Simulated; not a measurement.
# CdRb2Se2O6, a composed functional: a self-consistent calculation at fixed positions

Program: an electronic-structure code (development build), plane waves with its own PAW datasets. The cell is strained, with displaced atoms. It was generated, and needn't be a real material.

## Input

Lengths are in Å, energies in eV and positions fractional. Keys for the starting density, mixing and convergence are left out.

```yaml
crystal:
  lattice:
    - [5.960786, 0.164979, 0.171899]
    - [-2.837517, 4.969575, -0.147393]
    - [-2.736778, 1.52064, 6.58477]
  atoms:
    - { symbol: Cd, position: [0.01689, 0.004221, 0.007658] }
    - { symbol: Rb, position: [0.804112, 0.197545, 0.403962] }
    - { symbol: Rb, position: [0.19143, 0.812985, 0.578638] }
    - { symbol: Se, position: [0.61715, 0.371165, 0.872838] }
    - { symbol: Se, position: [0.366076, 0.628683, 0.118747] }
    - { symbol: O, position: [0.755183, 0.271485, 0.773239] }
    - { symbol: O, position: [0.747706, 0.720276, 0.768902] }
    - { symbol: O, position: [0.281584, 0.260599, 0.767584] }
    - { symbol: O, position: [0.259359, 0.736571, 0.23947] }
    - { symbol: O, position: [0.719795, 0.744013, 0.231662] }
    - { symbol: O, position: [0.244679, 0.279638, 0.226974] }
kpoints:
  mp_grid: { grid: [4, 4, 3], shift: [0.5, 0.5, 0.5] }
magnetization:
  spin_polarized: false
scf:
  occupations: { method: fermi_dirac }
  lower_state_search: "off"
hamiltonian:
  pseudopotentials: { kind: paw }
  xc: { exchange: slater, correlation: pbe }
basis:
  ecutwfc: 420
```

## Result

- Free energy: -28293.2243 eV per cell, -2572.1113 eV per atom (its zero depends on the PAW datasets)
- Energy extrapolated to zero smearing: -28293.2243 eV per cell
- Valence electrons: 106
- k-points at the start of the run: 24
- Spin: not polarised

Electrons near each atom are the smooth valence density's integral over a sphere (radii in Å: Cd 1.40, Rb 1.40, Se 1.40, O 0.95). The spheres may overlap, only waves up to 11 Å⁻¹ are summed, and the values aren't ionic charges.

| Atom | Electrons |
|---|---|
| Cd 1 | 18.55 |
| Rb 2 | 7.42 |
| Rb 3 | 7.43 |
| Se 4 | 16.78 |
| Se 5 | 16.48 |
| O 6 | 5.72 |
| O 7 | 5.60 |
| O 8 | 5.60 |
| O 9 | 5.72 |
| O 10 | 5.52 |
| O 11 | 5.61 |

Long-wave Fourier components of the smooth valence density, as its integral over the cell times exp(-iG·r), in electrons:

| h k l | d, Å | Re | Im |
|---|---|---|---|
| 0 0 1 | 6.681 | 30.1 | -1.02 |
| 1 0 0 | 5.132 | 0.37 | -2.63 |
| 0 1 0 | 4.923 | -0.76 | -0.56 |
| 1 -1 -1 | 4.781 | -1.85 | -1.11 |
| 1 -1 0 | 4.591 | 16.9 | -1.22 |
| 1 0 -1 | 4.582 | 17.0 | -0.43 |
| 0 1 1 | 4.459 | 17.1 | -2.38 |
| 1 0 1 | 3.698 | -16.9 | -3.56 |
| 0 1 -1 | 3.604 | -16.8 | 0.65 |
| 1 -1 -2 | 3.433 | -16.0 | 0.60 |
| 0 0 2 | 3.341 | -8.28 | -0.41 |
| 1 -1 1 | 3.228 | 43.1 | 0.38 |
| 1 0 -2 | 3.130 | 41.3 | -0.89 |
| 0 1 2 | 3.098 | 41.8 | -0.59 |

This state isn't known to be the ground state.
